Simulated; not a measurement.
# Er2Rh4, a composed functional: a self-consistent calculation at fixed positions

Program: an electronic-structure code (development build), plane waves with its own PAW datasets. The cell is a known structure type with other elements put in, at an estimated volume. It was generated, and needn't be a real material.

## Input

Lengths are in Å, energies in eV and positions fractional. Keys for the starting density, mixing and convergence are left out.

```yaml
crystal:
  lattice:
    - [0.0, 3.712638, 3.712638]
    - [3.712638, 0.0, 3.712638]
    - [3.712638, 3.712638, 0.0]
  atoms:
    - { symbol: Er, position: [0.0, 0.0, 0.0] }
    - { symbol: Er, position: [0.25, 0.25, 0.25] }
    - { symbol: Rh, position: [0.625, 0.625, 0.625] }
    - { symbol: Rh, position: [0.125, 0.625, 0.625] }
    - { symbol: Rh, position: [0.625, 0.625, 0.125] }
    - { symbol: Rh, position: [0.625, 0.125, 0.625] }
kpoints:
  mp_grid: { grid: [4, 4, 4], shift: [0.0, 0.0, 0.0] }
magnetization:
  spin_polarized: false
scf:
  occupations: { method: fermi_dirac, width: 0.0645 }
  lower_state_search: standard
hamiltonian:
  pseudopotentials: { kind: paw }
  xc: { exchange: r2scan, correlation: pbesol }
basis:
  ecutwfc: 500
```

## Result

- Free energy: -49912.1782 eV per cell, -8318.6964 eV per atom (its zero depends on the PAW datasets)
- Energy extrapolated to zero smearing: -49911.9560 eV per cell
- Valence electrons: 112
- k-points at the start of the run: 36 (the crystal's symmetry wasn't imposed)
- Spin: not polarised

Electrons near each atom are the smooth valence density's integral over a sphere (radii in Å: Er 1.40, Rh 1.40). The spheres may overlap, only waves up to 11 Å⁻¹ are summed, and the values aren't ionic charges.

| Atom | Electrons |
|---|---|
| Er 1 | 20.08 |
| Er 2 | 20.08 |
| Rh 3 | 16.50 |
| Rh 4 | 16.50 |
| Rh 5 | 16.50 |
| Rh 6 | 16.50 |

Long-wave Fourier components of the smooth valence density, as its integral over the cell times exp(-iG·r), in electrons:

| h k l | d, Å | Re | Im |
|---|---|---|---|
| 0 0 1 | 4.287 | -1.55 | 1.55 |
| 0 1 0 | 4.287 | -1.55 | 1.55 |
| 1 0 0 | 4.287 | -1.55 | 1.55 |
| 1 1 1 | 4.287 | -1.55 | -1.55 |
| 0 1 -1 | 2.625 | 26.3 | 0.00 |
| 1 0 -1 | 2.625 | 26.3 | 0.00 |
| 1 1 2 | 2.625 | 26.3 | 0.00 |
| 1 -1 0 | 2.625 | 26.3 | 0.00 |
| 1 2 1 | 2.625 | 26.3 | 0.00 |
| 2 1 1 | 2.625 | 26.3 | 0.00 |
| 0 1 2 | 2.239 | 22.7 | 22.7 |
| 0 2 1 | 2.239 | 22.7 | 22.7 |
| 1 0 2 | 2.239 | 22.7 | 22.7 |
| 1 1 -1 | 2.239 | 22.7 | -22.7 |

This state isn't known to be the ground state.
